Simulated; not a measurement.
# HN2F6, revPBE: a self-consistent calculation at fixed positions

Program: an electronic-structure code (development build), plane waves with its own PAW datasets. The cell is a known structure type with other elements put in, at an estimated volume. It was generated, and needn't be a real material.

## Input

Lengths are in Å, energies in eV and positions fractional. Keys for the starting density, mixing and convergence are left out.

```yaml
crystal:
  lattice:
    - [2.928151, 5.071703, 0.0]
    - [-2.928151, 5.071703, 0.0]
    - [0.0, 0.0, 4.556524]
  atoms:
    - { symbol: H, position: [0.0, 0.0, 0.0] }
    - { symbol: "N", position: [0.6667, 0.6666, 0.703] }
    - { symbol: "N", position: [0.3333, 0.3334, 0.297] }
    - { symbol: F, position: [0.3126, 0.8437, 0.2324] }
    - { symbol: F, position: [0.8437, 0.3126, 0.2324] }
    - { symbol: F, position: [0.8437, 0.8437, 0.2324] }
    - { symbol: F, position: [0.1563, 0.1563, 0.7676] }
    - { symbol: F, position: [0.1563, 0.6874, 0.7676] }
    - { symbol: F, position: [0.6874, 0.1563, 0.7676] }
kpoints:
  mp_grid: { grid: [4, 4, 4], shift: [0.0, 0.0, 0.0] }
magnetization:
  spin_polarized: false
scf:
  occupations: { method: fermi_dirac, width: 0.0335 }
  lower_state_search: "off"
hamiltonian:
  pseudopotentials: { kind: paw }
  xc: revpbe
basis:
  ecutwfc: 420
```

## Result

- Free energy: -5612.4278 eV per cell, -623.6031 eV per atom (its zero depends on the PAW datasets)
- Energy extrapolated to zero smearing: -5612.3926 eV per cell
- Valence electrons: 53
- k-points at the start of the run: 24
- Spin: not polarised

Electrons near each atom are the smooth valence density's integral over a sphere (radii in Å: H 0.66, N 1.02, F 0.96). The spheres may overlap, only waves up to 11 Å⁻¹ are summed, and the values aren't ionic charges.

| Atom | Electrons |
|---|---|
| H 1 | 0.26 |
| N 2 | 3.75 |
| N 3 | 3.75 |
| F 4 | 6.37 |
| F 5 | 6.37 |
| F 6 | 6.37 |
| F 7 | 6.37 |
| F 8 | 6.37 |
| F 9 | 6.37 |

Long-wave Fourier components of the smooth valence density, as its integral over the cell times exp(-iG·r), in electrons:

| h k l | d, Å | Re | Im |
|---|---|---|---|
| 0 1 0 | 5.072 | 5.94 | 0.00 |
| 1 0 0 | 5.072 | 5.94 | 0.00 |
| 1 1 0 | 5.072 | 5.94 | 0.00 |
| 0 0 1 | 4.556 | 2.49 | 0.00 |
| 0 1 1 | 3.389 | 5.24 | 0.00 |
| 0 1 -1 | 3.389 | -0.82 | 0.00 |
| 1 0 1 | 3.389 | 5.24 | 0.00 |
| 1 0 -1 | 3.389 | -0.82 | 0.00 |
| 1 1 1 | 3.389 | -0.82 | 0.00 |
| 1 1 -1 | 3.389 | 5.24 | 0.00 |
| 1 2 0 | 2.928 | -4.07 | 0.00 |
| 1 -1 0 | 2.928 | -4.07 | 0.00 |
| 2 1 0 | 2.928 | -4.07 | 0.00 |
| 0 2 0 | 2.536 | -16.3 | 0.00 |

This state isn't known to be the ground state.
